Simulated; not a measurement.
# Nd2In2S4Cl2, r2SCAN: a self-consistent calculation at fixed positions

Program: an electronic-structure code (development build), plane waves with its own PAW datasets. The cell is a known structure type with other elements put in, at an estimated volume. It was generated, and needn't be a real material.

## Input

Lengths are in Å, energies in eV and positions fractional. Keys for the starting density, mixing and convergence are left out.

```yaml
crystal:
  lattice:
    - [4.265319, 0.0, 0.0]
    - [0.0, 4.24719, 0.0]
    - [0.0, 0.0, 13.253646]
  atoms:
    - { symbol: Nd, position: [0.25, 0.25, 0.0981] }
    - { symbol: Nd, position: [0.75, 0.75, 0.9019] }
    - { symbol: In, position: [0.25, 0.25, 0.6077] }
    - { symbol: In, position: [0.75, 0.75, 0.3923] }
    - { symbol: S, position: [0.25, 0.25, 0.4118] }
    - { symbol: S, position: [0.75, 0.75, 0.5882] }
    - { symbol: S, position: [0.25, 0.25, 0.7903] }
    - { symbol: S, position: [0.75, 0.75, 0.2097] }
    - { symbol: Cl, position: [0.75, 0.25, 0.0] }
    - { symbol: Cl, position: [0.25, 0.75, 0.0] }
kpoints:
  mp_grid: { grid: [4, 4, 2], shift: [0.0, 0.0, 0.0] }
magnetization:
  spin_polarized: false
scf:
  occupations: { method: fermi_dirac }
  lower_state_search: standard
hamiltonian:
  pseudopotentials: { kind: paw }
  xc: r2scan
basis:
  ecutwfc: 500
```

## Result

- Free energy: -31709.7019 eV per cell, -3170.9702 eV per atom (its zero depends on the PAW datasets)
- Energy extrapolated to zero smearing: -31709.3809 eV per cell
- Valence electrons: 92
- k-points at the start of the run: 20 (the crystal's symmetry wasn't imposed)
- Spin: not polarised

Electrons near each atom are the smooth valence density's integral over a sphere (radii in Å: Nd 1.40, In 1.40, S 1.32, Cl 1.28). The spheres may overlap, only waves up to 11 Å⁻¹ are summed, and the values aren't ionic charges.

| Atom | Electrons |
|---|---|
| Nd 1 | 11.80 |
| Nd 2 | 11.80 |
| In 3 | 11.26 |
| In 4 | 11.26 |
| S 5 | 5.21 |
| S 6 | 5.21 |
| S 7 | 5.29 |
| S 8 | 5.29 |
| Cl 9 | 6.68 |
| Cl 10 | 6.68 |

Long-wave Fourier components of the smooth valence density, as its integral over the cell times exp(-iG·r), in electrons:

| h k l | d, Å | Re | Im |
|---|---|---|---|
| 0 0 1 | 13.254 | 8.72 | 0.00 |
| 0 0 2 | 6.627 | 20.2 | 0.00 |
| 0 0 3 | 4.418 | 8.62 | 0.00 |
| 1 0 1 | 4.060 | 4.91 | 0.01 |
| 1 0 -1 | 4.060 | -4.91 | -0.01 |
| 0 1 1 | 4.045 | 4.91 | 0.01 |
| 0 1 -1 | 4.045 | -4.91 | -0.01 |
| 1 0 2 | 3.587 | -22.3 | 0.01 |
| 1 0 -2 | 3.587 | 22.3 | -0.01 |
| 0 1 2 | 3.576 | -22.3 | 0.01 |
| 0 1 -2 | 3.576 | 22.3 | -0.01 |
| 0 0 4 | 3.313 | -18.4 | 0.00 |
| 1 0 3 | 3.069 | -9.04 | 0.01 |
| 1 0 -3 | 3.069 | 9.04 | -0.01 |

This state isn't known to be the ground state.
